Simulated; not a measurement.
# La2O2I2, r2SCAN: a self-consistent calculation at fixed positions

Program: an electronic-structure code (development build), plane waves with its own PAW datasets. The cell is a known structure type with other elements put in, at an estimated volume, with no exact symmetry. It was generated, and needn't be a real material.

## Input

Lengths are in Å, energies in eV and positions fractional. Keys for the starting density, mixing and convergence are left out.

```yaml
crystal:
  lattice:
    - [3.95496815, 0.00442278, 0.00159096]
    - [0.00442278, 3.96714924, 0.01187586]
    - [0.00366071, 0.02732067, 9.1756482]
  atoms:
    - { symbol: La, position: [0.993235, 0.468078, 0.094287] }
    - { symbol: La, position: [0.484749, 0.014502, 0.87535] }
    - { symbol: O, position: [0.018616, 0.991743, 0.001059] }
    - { symbol: O, position: [0.480923, 0.485551, 0.007007] }
    - { symbol: I, position: [0.950287, 0.499247, 0.672997] }
    - { symbol: I, position: [0.52325, 0.996794, 0.304603] }
kpoints:
  mp_grid: { grid: [5, 5, 2], shift: [0.5, 0.0, 0.5] }
magnetization:
  spin_polarized: false
scf:
  occupations: { method: fermi_dirac }
  lower_state_search: "off"
hamiltonian:
  pseudopotentials: { kind: paw }
  xc: r2scan
basis:
  ecutwfc: 500
```

## Result

- Free energy: -28733.1512 eV per cell, -4788.8585 eV per atom (its zero depends on the PAW datasets)
- Energy extrapolated to zero smearing: -28733.1512 eV per cell
- Valence electrons: 68
- k-points at the start of the run: 25
- Spin: not polarised

Electrons near each atom are the smooth valence density's integral over a sphere (radii in Å: La 1.40, O 0.95, I 1.40). The spheres may overlap, only waves up to 11 Å⁻¹ are summed, and the values aren't ionic charges.

| Atom | Electrons |
|---|---|
| La 1 | 8.76 |
| La 2 | 8.45 |
| O 3 | 5.92 |
| O 4 | 5.92 |
| I 5 | 15.18 |
| I 6 | 15.20 |

Long-wave Fourier components of the smooth valence density, as the integral over the cell of the density times exp(-iG·r), in electrons:

| h k l | d, Å | Re | Im |
|---|---|---|---|
| 0 0 1 | 9.175 | 13.7 | 0.09 |
| 0 0 2 | 4.588 | -4.49 | -2.57 |
| 0 1 0 | 3.967 | 0.07 | -1.75 |
| 1 0 0 | 3.955 | -0.41 | 4.09 |
| 0 1 1 | 3.649 | 0.88 | -16.2 |
| 0 1 -1 | 3.633 | 0.88 | 13.2 |
| 1 0 1 | 3.633 | -1.68 | 10.7 |
| 1 0 -1 | 3.631 | 0.58 | -18.0 |
| 0 0 3 | 3.058 | 24.3 | 2.17 |
| 0 1 2 | 3.010 | -4.14 | 22.3 |
| 1 0 2 | 2.997 | 5.94 | -25.7 |
| 1 0 -2 | 2.994 | 1.68 | 17.7 |
| 0 1 -2 | 2.992 | -2.94 | -23.4 |
| 1 1 0 | 2.804 | -16.9 | -2.02 |

This state isn't known to be the ground state.
